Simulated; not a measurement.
# Na2C2O6, PBE: a self-consistent calculation at fixed positions

Program: an electronic-structure code (development build), plane waves with its own PAW datasets. The cell is a known structure type with other elements put in, then strained and with its atoms displaced. It was generated, and needn't be a real material.

## Input

Lengths are in Å, energies in eV and positions fractional. Keys for the starting density, mixing and convergence are left out.

```yaml
crystal:
  lattice:
    - [5.108091, 0.188197, -0.052944]
    - [-2.391062, 4.374689, -0.003835]
    - [-2.558741, 1.356483, 5.790408]
  atoms:
    - { symbol: Na, position: [0.988768, 0.984179, 3.7e-05] }
    - { symbol: Na, position: [0.514294, 0.512196, 0.503204] }
    - { symbol: C, position: [0.241992, 0.749202, 0.747305] }
    - { symbol: C, position: [0.748651, 0.252081, 0.241259] }
    - { symbol: O, position: [0.499894, 0.757467, 0.753843] }
    - { symbol: O, position: [0.246869, 0.982219, 0.749925] }
    - { symbol: O, position: [0.00849, 0.503915, 0.7537] }
    - { symbol: O, position: [0.506118, 0.247725, 0.246128] }
    - { symbol: O, position: [0.754796, 0.008486, 0.258421] }
    - { symbol: O, position: [0.997488, 0.492876, 0.252685] }
kpoints:
  mp_grid: { grid: [4, 4, 3], shift: [0.0, 0.0, 0.5] }
magnetization:
  spin_polarized: false
scf:
  occupations: { method: fermi_dirac }
  lower_state_search: "off"
hamiltonian:
  pseudopotentials: { kind: paw }
  xc: pbe
basis:
  ecutwfc: 420
```

## Result

- Free energy: -6877.0749 eV per cell, -687.7075 eV per atom (its zero depends on the PAW datasets)
- Energy extrapolated to zero smearing: -6876.9570 eV per cell
- Valence electrons: 62
- k-points at the start of the run: 26
- Spin: not polarised

Electrons near each atom are the smooth valence density's integral over a sphere (radii in Å: Na 1.40, C 1.06, O 0.95). The spheres may overlap, only waves up to 11 Å⁻¹ are summed, and the values aren't ionic charges.

| Atom | Electrons |
|---|---|
| Na 1 | 8.28 |
| Na 2 | 8.27 |
| C 3 | 6.64 |
| C 4 | 6.52 |
| O 5 | 5.86 |
| O 6 | 6.07 |
| O 7 | 5.88 |
| O 8 | 5.91 |
| O 9 | 6.01 |
| O 10 | 5.83 |

Long-wave Fourier components of the smooth valence density, as its integral over the cell times exp(-iG·r), in electrons:

| h k l | d, Å | Re | Im |
|---|---|---|---|
| 0 0 1 | 5.773 | 0.13 | 0.17 |
| 1 0 0 | 4.394 | 0.43 | 1.21 |
| 0 1 0 | 4.332 | 0.16 | 1.52 |
| 1 -1 -1 | 4.177 | -0.15 | -0.20 |
| 1 0 -1 | 4.084 | -1.54 | -0.18 |
| 0 1 1 | 3.945 | -2.19 | 0.03 |
| 1 -1 0 | 3.829 | -1.61 | -0.14 |
| 0 1 -1 | 3.126 | 27.5 | 0.03 |
| 1 0 1 | 3.106 | 26.9 | -0.30 |
| 1 -1 -2 | 3.065 | 28.4 | -0.03 |
| 0 0 2 | 2.886 | -16.7 | 0.24 |
| 1 0 -2 | 2.793 | -0.01 | 0.47 |
| 0 1 2 | 2.719 | -0.71 | 1.33 |
| 1 -1 1 | 2.682 | -0.01 | -0.47 |

This state isn't known to be the ground state.
